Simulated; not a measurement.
# TlCH3F3, a composed functional: a self-consistent calculation at fixed positions

Program: an electronic-structure code (development build), plane waves with its own PAW datasets. The system is an isolated atom, molecule or cluster in a periodic box.

## Input

Lengths are in Å, energies in eV and positions fractional. Keys for the starting density, mixing and convergence are left out.

```yaml
crystal:
  lattice:
    - [15.364984, 0.0, 0.0]
    - [0.0, 15.364984, 0.0]
    - [0.0, 0.0, 15.364984]
  atoms:
    - { symbol: Tl, position: [0.5, 0.5, 0.5] }
    - { symbol: C, position: [0.643716064, 0.5, 0.5] }
    - { symbol: H, position: [0.667126437, 0.5, 0.566966503] }
    - { symbol: H, position: [0.667126437, 0.442005308, 0.466516749] }
    - { symbol: H, position: [0.667126437, 0.557994692, 0.466516749] }
    - { symbol: F, position: [0.5, 0.626370134, 0.5] }
    - { symbol: F, position: [0.373629866, 0.5, 0.5] }
    - { symbol: F, position: [0.5, 0.373629866, 0.5] }
kpoints:
  mp_grid: { grid: [1, 1, 1], shift: [0.0, 0.0, 0.0] }
magnetization:
  spin_polarized: false
scf:
  occupations: { method: fermi_dirac, width: 0.0169 }
  lower_state_search: "off"
hamiltonian:
  pseudopotentials: { kind: paw }
  xc: { exchange: { b88: 0.2, rpw86: 0.8 }, correlation: pbe }
basis:
  ecutwfc: 420
```

## Result

- Free energy: -14259.0197 eV per cell, -1782.3775 eV per atom (its zero depends on the PAW datasets)
- Energy extrapolated to zero smearing: -14259.0080 eV per cell
- Valence electrons: 41
- k-points at the start of the run: 1
- Spin: not polarised

Electrons near each atom are the smooth valence density's integral over a sphere (radii in Å: Tl 1.40, C 1.06, H 0.66, F 0.96). The spheres may overlap, only waves up to 11 Å⁻¹ are summed, and the values aren't ionic charges.

| Atom | Electrons |
|---|---|
| Tl 1 | 11.76 |
| C 2 | 4.33 |
| H 3 | 0.87 |
| H 4 | 0.87 |
| H 5 | 0.87 |
| F 6 | 6.65 |
| F 7 | 6.68 |
| F 8 | 6.65 |

Long-wave Fourier components of the smooth valence density, as its integral over the cell times exp(-iG·r), in electrons:

| h k l | d, Å | Re | Im |
|---|---|---|---|
| 0 0 1 | 15.365 | -40.2 | -0.01 |
| 0 1 0 | 15.365 | -35.8 | 0.00 |
| 1 0 0 | 15.365 | -35.2 | 0.38 |
| 0 1 1 | 10.865 | 35.1 | -0.01 |
| 0 1 -1 | 10.865 | 35.1 | 0.01 |
| 1 0 1 | 10.865 | 34.6 | -0.23 |
| 1 0 -1 | 10.865 | 34.6 | -0.24 |
| 1 1 0 | 10.865 | 30.3 | -0.23 |
| 1 -1 0 | 10.865 | 30.3 | -0.23 |
| 1 1 1 | 8.871 | -29.7 | 0.11 |
| 1 1 -1 | 8.871 | -29.7 | 0.10 |
| 1 -1 1 | 8.871 | -29.7 | 0.11 |
| 1 -1 -1 | 8.871 | -29.7 | 0.10 |
| 0 0 2 | 7.683 | 38.0 | 0.05 |

This state isn't known to be the ground state.
